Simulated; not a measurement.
# Se9, PBE: a self-consistent calculation at fixed positions

Program: an electronic-structure code (development build), plane waves with its own PAW datasets. The cell is a known structure type with other elements put in, then strained and with its atoms displaced. It was generated, and needn't be a real material.

## Input

Lengths are in Å, energies in eV and positions fractional. Keys for the starting density, mixing and convergence are left out.

```yaml
crystal:
  lattice:
    - [3.965017, 6.699814, -0.200785]
    - [-3.866074, 6.642689, 0.096163]
    - [-0.180203, -0.036656, 4.596794]
  atoms:
    - { symbol: Se, position: [0.767785, 0.531995, 0.620173] }
    - { symbol: Se, position: [0.699397, 0.773145, 0.288616] }
    - { symbol: Se, position: [0.531311, 0.703027, 0.934231] }
    - { symbol: Se, position: [0.299473, 0.469914, 0.387757] }
    - { symbol: Se, position: [0.459278, 0.236442, 0.72902] }
    - { symbol: Se, position: [0.228836, 0.317768, 0.059865] }
    - { symbol: Se, position: [0.864735, 0.141279, 0.181063] }
    - { symbol: Se, position: [0.995804, 0.866622, 0.847797] }
    - { symbol: Se, position: [0.131856, 0.007989, 0.505314] }
kpoints:
  mp_grid: { grid: [3, 3, 4], shift: [0.0, 0.5, 0.5] }
magnetization:
  spin_polarized: false
scf:
  occupations: { method: fermi_dirac }
  lower_state_search: "off"
hamiltonian:
  pseudopotentials: { kind: paw }
  xc: pbe
basis:
  ecutwfc: 420
```

## Result

- Free energy: -49219.9561 eV per cell, -5468.8840 eV per atom (its zero depends on the PAW datasets)
- Energy extrapolated to zero smearing: -49219.9557 eV per cell
- Valence electrons: 144
- k-points at the start of the run: 18
- Spin: not polarised

Electrons near each atom are the smooth valence density's integral over a sphere (radii in Å: Se 1.40). The spheres may overlap, only waves up to 11 Å⁻¹ are summed, and the values aren't ionic charges.

| Atom | Electrons |
|---|---|
| Se 1 | 15.19 |
| Se 2 | 15.19 |
| Se 3 | 15.12 |
| Se 4 | 15.39 |
| Se 5 | 15.25 |
| Se 6 | 15.31 |
| Se 7 | 14.98 |
| Se 8 | 14.89 |
| Se 9 | 15.00 |

Long-wave Fourier components of the smooth valence density, as its integral over the cell times exp(-iG·r), in electrons:

| h k l | d, Å | Re | Im |
|---|---|---|---|
| 1 0 0 | 6.783 | 0.18 | -0.24 |
| 0 1 0 | 6.702 | -2.00 | -0.45 |
| 1 1 0 | 6.670 | -1.14 | 0.86 |
| 0 0 1 | 4.586 | -0.23 | 0.48 |
| 1 0 -1 | 3.938 | -4.37 | 8.80 |
| 1 -1 0 | 3.906 | 52.1 | 3.85 |
| 0 1 1 | 3.892 | 0.91 | 0.33 |
| 2 1 0 | 3.888 | 53.2 | -0.49 |
| 1 2 0 | 3.842 | 51.2 | -2.30 |
| 1 1 -1 | 3.806 | -3.68 | 0.48 |
| 1 1 1 | 3.753 | -1.90 | 9.30 |
| 0 1 -1 | 3.686 | 8.93 | 1.45 |
| 1 0 1 | 3.675 | -1.50 | -5.45 |
| 2 0 0 | 3.391 | -11.2 | 1.17 |

This state isn't known to be the ground state.
